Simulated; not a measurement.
# Mg2N4Be4, PBE: a self-consistent calculation at fixed positions

Program: an electronic-structure code (development build), plane waves with its own PAW datasets. The cell is a slab in vacuum. It was generated, and needn't be a real material.

## Input

Lengths are in Å, energies in eV and positions fractional. Keys for the starting density, mixing and convergence are left out.

```yaml
crystal:
  lattice:
    - [5.014229, 0.0, 0.0]
    - [0.018864, -4.968031, 0.0]
    - [0.0, 0.0, 17.44428695]
  atoms:
    - { symbol: Mg, position: [0.255983, 0.982313, 0.46393625] }
    - { symbol: Mg, position: [0.710913, 0.030799, 0.54559873] }
    - { symbol: "N", position: [0.56883, 0.283722, 0.46360089] }
    - { symbol: "N", position: [0.084798, 0.29918, 0.54535577] }
    - { symbol: "N", position: [0.912158, 0.718401, 0.46302902] }
    - { symbol: "N", position: [0.430674, 0.738496, 0.54242148] }
    - { symbol: Be, position: [0.588419, 0.636712, 0.4433775] }
    - { symbol: Be, position: [0.080874, 0.649743, 0.5566225] }
    - { symbol: Be, position: [0.887425, 0.39006, 0.45868736] }
    - { symbol: Be, position: [0.423418, 0.377764, 0.54744679] }
kpoints:
  mp_grid: { grid: [4, 4, 1], shift: [0.0, 0.0, 0.0] }
magnetization:
  spin_polarized: false
scf:
  occupations: { method: fermi_dirac }
hamiltonian:
  pseudopotentials: { kind: paw }
  xc: pbe
basis:
  ecutwfc: 420
```

## Result

- Free energy: -5755.6872 eV per cell, -575.5687 eV per atom (its zero depends on the PAW datasets)
- Energy extrapolated to zero smearing: -5755.6835 eV per cell
- Valence electrons: 48
- k-points at the start of the run: 10
- Spin: not polarised

Electrons near each atom are the smooth valence density's integral over a sphere (radii in Å: Mg 1.40, N 1.02, Be 1.31). The spheres may overlap, only waves up to 11 Å⁻¹ are summed, and the values aren't ionic charges.

| Atom | Electrons |
|---|---|
| Mg 1 | 9.47 |
| Mg 2 | 9.52 |
| N 3 | 5.01 |
| N 4 | 4.86 |
| N 5 | 4.94 |
| N 6 | 4.90 |
| Be 7 | 2.71 |
| Be 8 | 2.58 |
| Be 9 | 3.27 |
| Be 10 | 3.07 |

Long-wave Fourier components of the smooth valence density, as the integral over the cell of the density times exp(-iG·r), in electrons:

| h k l | d, Å | Re | Im |
|---|---|---|---|
| 0 0 1 | 17.444 | -45.6 | 1.09 |
| 0 0 2 | 8.722 | 38.9 | -1.88 |
| 0 0 3 | 5.815 | -29.5 | 2.16 |
| 1 0 0 | 5.014 | -2.96 | 0.07 |
| 0 1 0 | 4.968 | 9.89 | -0.23 |
| 1 0 1 | 4.819 | 1.69 | -0.31 |
| 1 0 -1 | 4.819 | 4.00 | 0.31 |
| 0 1 1 | 4.778 | -8.86 | 0.63 |
| 0 1 -1 | 4.778 | -10.4 | -0.18 |
| 0 0 4 | 4.361 | 19.2 | -1.89 |
| 1 0 2 | 4.347 | -0.14 | 0.42 |
| 1 0 -2 | 4.347 | -4.90 | -0.83 |
| 0 1 2 | 4.317 | 7.39 | -0.91 |
| 0 1 -2 | 4.317 | 10.1 | 0.53 |

This state isn't known to be the ground state.
